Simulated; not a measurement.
# Rh4Ho2, HSE06: a self-consistent calculation at fixed positions

Program: an electronic-structure code (development build), plane waves with its own PAW datasets. The cell is a known structure type with other elements put in, at an estimated volume. It was generated, and needn't be a real material.

## Input

Lengths are in Å, energies in eV and positions fractional. Keys for the starting density, mixing and convergence are left out.

```yaml
crystal:
  lattice:
    - [0.0, 3.819294, 3.819294]
    - [3.819294, 0.0, 3.819294]
    - [3.819294, 3.819294, 0.0]
  atoms:
    - { symbol: Rh, position: [0.625, 0.625, 0.625] }
    - { symbol: Rh, position: [0.125, 0.625, 0.625] }
    - { symbol: Rh, position: [0.625, 0.625, 0.125] }
    - { symbol: Rh, position: [0.625, 0.125, 0.625] }
    - { symbol: Ho, position: [0.0, 0.0, 0.0] }
    - { symbol: Ho, position: [0.25, 0.25, 0.25] }
kpoints:
  mp_grid: { grid: [2, 2, 2], shift: [0, 0, 0] }
magnetization:
  spin_polarized: false
scf:
  occupations: { method: cold, width: 0.0725 }
hamiltonian:
  pseudopotentials: { kind: paw }
  xc: hse06
basis:
  ecutwfc: 420
```

## Result

The hybrid ran on the mesh above. Its free energy and density were then corrected to a 4×4×4 mesh, by adding the change that a PBE run showed between the two meshes.

- Free energy: -48252.8790 eV per cell, -8042.1465 eV per atom (its zero depends on the PAW datasets)
- Valence electrons: 110
- Spin: not polarised

Electrons near each atom are the smooth valence density's integral over a sphere (radii in Å: Rh 1.40, Ho 1.40). The spheres may overlap, only waves up to 11 Å⁻¹ are summed, and the values aren't ionic charges.

| Atom | Electrons |
|---|---|
| Rh 1 | 16.36 |
| Rh 2 | 16.36 |
| Rh 3 | 16.36 |
| Rh 4 | 16.36 |
| Ho 5 | 18.77 |
| Ho 6 | 18.77 |

Long-wave Fourier components of the smooth valence density, as its integral over the cell times exp(-iG·r), in electrons:

| h k l | d, Å | Re | Im |
|---|---|---|---|
| 0 1 0 | 4.410 | -2.77 | 2.77 |
| 1 0 0 | 4.410 | -2.77 | 2.77 |
| 0 0 1 | 4.410 | -2.77 | 2.77 |
| 1 1 1 | 4.410 | -2.77 | -2.77 |
| 1 -1 0 | 2.701 | 24.7 | 0.01 |
| 0 1 -1 | 2.701 | 24.7 | 0.00 |
| 1 0 -1 | 2.701 | 24.7 | 0.01 |
| 1 2 1 | 2.701 | 24.7 | -0.01 |
| 2 1 1 | 2.701 | 24.7 | 0.00 |
| 1 1 2 | 2.701 | 24.7 | -0.01 |
| 0 2 1 | 2.303 | 22.4 | 22.4 |
| 1 1 -1 | 2.303 | 22.4 | -22.4 |
| 1 2 0 | 2.303 | 22.4 | 22.4 |
| 1 -1 1 | 2.303 | 22.4 | -22.4 |

This state isn't known to be the ground state.
